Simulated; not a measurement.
# O2NiNa, PBEsol with spin-orbit coupling: a self-consistent calculation at fixed positions

Program: an electronic-structure code (development build), plane waves with its own PAW datasets. The cell is strained, with displaced atoms. It was generated, and needn't be a real material.

## Input

Lengths are in Å, energies in eV and positions fractional. Keys for the starting density, mixing and convergence are left out.

```yaml
crystal:
  lattice:
    - [-0.006355, 2.917271, 0.064422]
    - [2.501671, -1.464557, -0.080239]
    - [-0.571961, 1.342265, -5.594521]
  atoms:
    - { symbol: O, position: [0.256218, 0.755335, 0.178683] }
    - { symbol: O, position: [0.676994, 0.283139, 0.81843] }
    - { symbol: Ni, position: [0.172346, 0.079261, 0.978922], spin: 2, spin_axis: [-0.09893, 0.23216, -0.96763] }
    - { symbol: Na, position: [0.456853, 0.564646, 0.5167] }
kpoints:
  mp_grid: { grid: [7, 7, 3], shift: [0.0, 0.0, 0.5] }
magnetization:
  noncollinear: true
  spin_orbit: true
scf:
  occupations: { method: methfessel_paxton, width: 0.175 }
hamiltonian:
  pseudopotentials: { kind: paw_fr }
  xc: pbesol
basis:
  ecutwfc: 420
```

## Result

- Free energy: -8398.9345 eV per cell, -2099.7336 eV per atom (its zero depends on the PAW datasets)
- Energy extrapolated to zero smearing: -8398.9356 eV per cell
- Valence electrons: 39
- k-points at the start of the run: 147
- Spin: spinor wavefunctions
- Total spin moment of the cell: about (-0.5, -0.2, -1.1) μB

Electrons near each atom are the smooth valence density's integral over a sphere (radii in Å: O 0.95, Ni 1.38, Na 1.40). The spheres may overlap, only waves up to 11 Å⁻¹ are summed, and the values aren't ionic charges. The spin moments are the program's own, under a smooth weight round each atom that overlaps its neighbours', so an atom can show some of a neighbour's spin and they needn't add up to the total.

| Atom | Electrons | Spin moment (x, y, z), μB |
|---|---|---|
| O 1 | 5.65 | -0.11, -0.04, -0.25 |
| O 2 | 6.05 | -0.15, -0.06, -0.34 |
| Ni 3 | 19.87 | -0.31, -0.12, -0.72 |
| Na 4 | 8.45 | -0.01, 0.00, -0.02 |

Long-wave Fourier components of the smooth valence density, as its integral over the cell times exp(-iG·r), in electrons:

| h k l | d, Å | Re | Im |
|---|---|---|---|
| 0 0 1 | 5.633 | 13.0 | 2.99 |
| 0 0 2 | 2.816 | 13.3 | 1.99 |
| 0 1 0 | 2.491 | 4.38 | -3.31 |
| 1 0 0 | 2.488 | -2.09 | -12.7 |
| 1 -1 1 | 2.466 | 5.02 | -8.86 |
| 1 -1 0 | 2.462 | 7.98 | -5.25 |
| 1 0 1 | 2.408 | 5.70 | -10.3 |
| 0 1 -1 | 2.350 | 8.33 | -7.83 |
| 0 1 1 | 2.212 | 21.3 | -7.45 |
| 1 0 -1 | 2.164 | 14.2 | -7.34 |
| 1 -1 2 | 2.100 | 20.4 | 0.95 |
| 1 -1 -1 | 2.091 | 0.04 | -12.4 |
| 1 0 2 | 2.014 | -1.61 | -8.83 |
| 0 1 -2 | 1.946 | -1.75 | -5.53 |

This state isn't known to be the ground state.
